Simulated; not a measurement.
# Ag2Sr2Tl2S6, RPBE with spin-orbit coupling: a self-consistent calculation at fixed positions

Program: an electronic-structure code (development build), plane waves with its own PAW datasets. The cell is a known structure type with other elements put in, at an estimated volume. It was generated, and needn't be a real material.

## Input

Lengths are in Å, energies in eV and positions fractional. Keys for the starting density, mixing and convergence are left out.

```yaml
crystal:
  lattice:
    - [3.994774, 0.0, 0.0]
    - [1.997387, -7.08204, 0.0]
    - [0.0, 0.0, -10.241238]
  atoms:
    - { symbol: Ag, position: [0.45505, 0.0899, 0.25] }
    - { symbol: Ag, position: [0.54495, 0.9101, 0.75] }
    - { symbol: Sr, position: [0.0, 0.0, 0.5] }
    - { symbol: Sr, position: [0.0, 0.0, 0.0] }
    - { symbol: Tl, position: [0.74088, 0.51824, 0.25] }
    - { symbol: Tl, position: [0.25912, 0.48176, 0.75] }
    - { symbol: S, position: [0.0605, 0.879, 0.25] }
    - { symbol: S, position: [0.9395, 0.121, 0.75] }
    - { symbol: S, position: [0.3762, 0.2476, 0.4609] }
    - { symbol: S, position: [0.6238, 0.7524, 0.9609] }
    - { symbol: S, position: [0.6238, 0.7524, 0.5391] }
    - { symbol: S, position: [0.3762, 0.2476, 0.0391] }
kpoints:
  mp_grid: { grid: [5, 3, 2], shift: [0.0, 0.0, 0.5] }
magnetization:
  noncollinear: true
  spin_orbit: true
scf:
  occupations: { method: fermi_dirac }
hamiltonian:
  pseudopotentials: { kind: paw_fr }
  xc: rpbe
basis:
  ecutwfc: 420
```

## Result

- Free energy: -50731.7243 eV per cell, -4227.6437 eV per atom (its zero depends on the PAW datasets)
- Energy extrapolated to zero smearing: -50731.5133 eV per cell
- Valence electrons: 120
- k-points at the start of the run: 8
- Spin: spinor wavefunctions, with every site's spin moment under 0.01 μB

Electrons near each atom are the smooth valence density's integral over a sphere (radii in Å: Ag 1.40, Sr 1.40, Tl 1.40, S 1.32). The spheres may overlap, only waves up to 11 Å⁻¹ are summed, and the values aren't ionic charges.

| Atom | Electrons |
|---|---|
| Ag 1 | 18.20 |
| Ag 2 | 18.20 |
| Sr 3 | 8.37 |
| Sr 4 | 8.37 |
| Tl 5 | 11.10 |
| Tl 6 | 11.10 |
| S 7 | 5.35 |
| S 8 | 5.35 |
| S 9 | 5.29 |
| S 10 | 5.29 |
| S 11 | 5.29 |
| S 12 | 5.29 |

Long-wave Fourier components of the smooth valence density, as its integral over the cell times exp(-iG·r), in electrons:

| h k l | d, Å | Re | Im |
|---|---|---|---|
| 0 1 0 | 7.082 | 31.7 | 0.00 |
| 0 1 1 | 5.825 | -13.6 | 0.00 |
| 0 1 -1 | 5.825 | 13.6 | 0.00 |
| 0 0 2 | 5.121 | -30.8 | 0.00 |
| 0 1 2 | 4.150 | -0.25 | 0.00 |
| 0 1 -2 | 4.150 | -0.25 | 0.00 |
| 1 0 0 | 3.845 | -20.6 | 0.00 |
| 1 1 0 | 3.845 | -20.6 | 0.00 |
| 1 0 1 | 3.599 | 3.54 | 0.00 |
| 1 0 -1 | 3.599 | -3.54 | 0.00 |
| 1 1 1 | 3.599 | -3.54 | 0.00 |
| 1 1 -1 | 3.599 | 3.54 | 0.00 |
| 0 2 0 | 3.541 | 25.7 | 0.00 |
| 0 2 1 | 3.347 | -21.7 | 0.00 |

This state isn't known to be the ground state.
